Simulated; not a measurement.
# Rh2Sb2, PBE: a self-consistent calculation at fixed positions

Program: an electronic-structure code (development build), plane waves with its own PAW datasets. The cell is a known structure type with other elements put in, then strained and with its atoms displaced. It was generated, and needn't be a real material.

## Input

Lengths are in Å, energies in eV and positions fractional. Keys for the starting density, mixing and convergence are left out.

```yaml
crystal:
  lattice:
    - [3.943186, -0.076313, 0.003397]
    - [-2.037682, 3.491188, -0.04421]
    - [0.004698, -0.067901, 5.515825]
  atoms:
    - { symbol: Rh, position: [0.052764, 0.992653, 0.982132] }
    - { symbol: Rh, position: [0.970962, 0.877208, 0.487388] }
    - { symbol: Sb, position: [0.318321, 0.627977, 0.259776] }
    - { symbol: Sb, position: [0.679334, 0.254841, 0.752663] }
kpoints:
  mp_grid: { grid: [5, 5, 3], shift: [0.5, 0.5, 0.5] }
magnetization:
  spin_polarized: false
scf:
  occupations: { method: fermi_dirac }
  lower_state_search: "off"
hamiltonian:
  pseudopotentials: { kind: paw }
  xc: pbe
basis:
  ecutwfc: 420
```

## Result

- Free energy: -25776.0112 eV per cell, -6444.0028 eV per atom (its zero depends on the PAW datasets)
- Energy extrapolated to zero smearing: -25775.9750 eV per cell
- Valence electrons: 64
- k-points at the start of the run: 38
- Spin: not polarised

Electrons near each atom are the smooth valence density's integral over a sphere (radii in Å: Rh 1.40, Sb 1.40). The spheres may overlap, only waves up to 11 Å⁻¹ are summed, and the values aren't ionic charges.

| Atom | Electrons |
|---|---|
| Rh 1 | 16.53 |
| Rh 2 | 16.60 |
| Sb 3 | 13.32 |
| Sb 4 | 13.31 |

Long-wave Fourier components of the smooth valence density, as its integral over the cell times exp(-iG·r), in electrons:

| h k l | d, Å | Re | Im |
|---|---|---|---|
| 0 0 1 | 5.515 | -0.60 | 0.51 |
| 1 -1 0 | 3.480 | 8.70 | -6.43 |
| 0 1 0 | 3.450 | 13.3 | 6.10 |
| 1 0 0 | 3.367 | 14.4 | -1.76 |
| 1 -1 1 | 2.961 | 13.1 | -2.71 |
| 0 1 -1 | 2.958 | -12.2 | -13.9 |
| 1 -1 -1 | 2.926 | -10.8 | 5.55 |
| 0 1 1 | 2.893 | 18.5 | -1.10 |
| 1 0 -1 | 2.888 | 14.7 | -4.85 |
| 1 0 1 | 2.860 | -15.1 | -4.47 |
| 0 0 2 | 2.757 | 3.19 | 5.15 |
| 0 1 -2 | 2.180 | 18.7 | 5.34 |
| 1 -1 2 | 2.175 | 21.8 | -7.81 |
| 1 -1 -2 | 2.147 | 20.1 | -11.7 |

This state isn't known to be the ground state.
